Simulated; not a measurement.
# Lu, LC-ωPBE: a self-consistent calculation at fixed positions

Program: an electronic-structure code (development build), plane waves with its own PAW datasets. The system is an isolated atom, molecule or cluster in a periodic box.

## Input

Lengths are in Å, energies in eV and positions fractional. Keys for the starting density, mixing and convergence are left out.

```yaml
crystal:
  lattice:
    - [8.900987, 0.0, 0.0]
    - [0.0, 8.887533, 0.0]
    - [0.0, 0.0, 9.202583]
  atoms:
    - { symbol: Lu, position: [0.5, 0.5, 0.5], spin: 1.0 }
kpoints:
  mp_grid: { grid: [1, 1, 1], shift: [0, 0, 0] }
magnetization:
  spin_polarized: true
scf:
  occupations: { method: fermi_dirac }
hamiltonian:
  pseudopotentials: { kind: paw }
  xc: lc_wpbe
basis:
  ecutwfc: 420
```

## Result

- Free energy: -14719.6776 eV per cell, -14719.6776 eV per atom (its zero depends on the PAW datasets)
- Energy extrapolated to zero smearing: -14719.6776 eV per cell
- Valence electrons: 25
- k-points at the start of the run: 1
- Spin: collinear
- Total spin moment of the cell: about 1.0 μB

Electrons near each atom are the smooth valence density's integral over a sphere (radii in Å: Lu 1.40). The spheres may overlap, only waves up to 11 Å⁻¹ are summed, and the values aren't ionic charges. The spin moments are the program's own, from other spheres that don't overlap.

| Atom | Electrons | Spin moment, μB |
|---|---|---|
| Lu 1 | 22.72 | 0.99 |

Long-wave Fourier components of the smooth valence density, as its integral over the cell times exp(-iG·r), in electrons:

| h k l | d, Å | Re | Im |
|---|---|---|---|
| 0 0 1 | 9.203 | -23.7 | 0.00 |
| 1 0 0 | 8.901 | -23.5 | 0.00 |
| 0 1 0 | 8.887 | -23.5 | 0.00 |
| 1 0 1 | 6.398 | 22.4 | 0.00 |
| 1 0 -1 | 6.398 | 22.4 | 0.00 |
| 0 1 1 | 6.393 | 22.4 | 0.00 |
| 0 1 -1 | 6.393 | 22.4 | 0.00 |
| 1 1 0 | 6.289 | 22.2 | 0.00 |
| 1 -1 0 | 6.289 | 22.2 | 0.00 |
| 1 1 1 | 5.192 | -21.3 | 0.00 |
| 1 1 -1 | 5.192 | -21.3 | 0.00 |
| 1 -1 1 | 5.192 | -21.3 | 0.00 |
| 1 -1 -1 | 5.192 | -21.3 | 0.00 |
| 0 0 2 | 4.601 | 20.8 | 0.00 |

This state isn't known to be the ground state.
